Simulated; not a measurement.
# Co2Sb2, LDA: a self-consistent calculation at fixed positions

Program: an electronic-structure code (development build), plane waves with its own PAW datasets. The cell is a known structure type with other elements put in, at an estimated volume. It was generated, and needn't be a real material.

## Input

Lengths are in Å, energies in eV and positions fractional. Keys for the starting density, mixing and convergence are left out.

```yaml
crystal:
  lattice:
    - [2.77607048, 2.77607048, 0.0]
    - [-2.77607048, 2.77607048, 0.0]
    - [0.0, 0.0, 5.55214096]
  atoms:
    - { symbol: Co, position: [0.0, 0.0, 0.0], spin: 4.0 }
    - { symbol: Co, position: [0.5, 0.5, 0.5], spin: -4.0 }
    - { symbol: Sb, position: [0.0, 0.0, 0.5] }
    - { symbol: Sb, position: [0.5, 0.5, 0.0] }
kpoints:
  mp_grid: { grid: [5, 5, 3], shift: [0.0, 0.0, 0.0] }
magnetization:
  spin_polarized: true
scf:
  occupations: { method: gaussian, width: 0.0178 }
hamiltonian:
  pseudopotentials: { kind: paw }
  xc: lda
basis:
  ecutwfc: 420
```

## Result

- Free energy: -22794.7418 eV per cell, -5698.6855 eV per atom (its zero depends on the PAW datasets)
- Energy extrapolated to zero smearing: -22794.7408 eV per cell
- Valence electrons: 64
- k-points at the start of the run: 12
- Spin: collinear
- Total spin moment of the cell: about 0.0 μB

Electrons near each atom are the smooth valence density's integral over a sphere (radii in Å: Co 1.39, Sb 1.40). The spheres may overlap, only waves up to 11 Å⁻¹ are summed, and the values aren't ionic charges. The spin moments are the program's own, from other spheres that don't overlap.

| Atom | Electrons | Spin moment, μB |
|---|---|---|
| Co 1 | 16.32 | 1.06 |
| Co 2 | 16.32 | -1.06 |
| Sb 3 | 13.01 | 0.00 |
| Sb 4 | 13.01 | 0.00 |

Long-wave Fourier components of the smooth valence density, as the integral over the cell of the density times exp(-iG·r), in electrons:

| h k l | d, Å | Re | Im |
|---|---|---|---|
| 0 1 1 | 3.205 | 7.37 | 0.00 |
| 0 1 -1 | 3.205 | 7.37 | 0.00 |
| 1 0 1 | 3.205 | 7.37 | 0.00 |
| 1 0 -1 | 3.205 | 7.37 | 0.00 |
| 0 0 2 | 2.776 | 40.5 | 0.00 |
| 1 1 0 | 2.776 | 40.6 | 0.00 |
| 1 -1 0 | 2.776 | 40.6 | 0.00 |
| 2 0 0 | 1.963 | 30.3 | 0.00 |
| 0 2 0 | 1.963 | 30.3 | 0.00 |
| 1 1 2 | 1.963 | 30.3 | 0.00 |
| 1 1 -2 | 1.963 | 30.3 | 0.00 |
| 1 -1 2 | 1.963 | 30.3 | 0.00 |
| 1 -1 -2 | 1.963 | 30.3 | 0.00 |
| 0 1 3 | 1.674 | 6.89 | 0.00 |

This state isn't known to be the ground state.
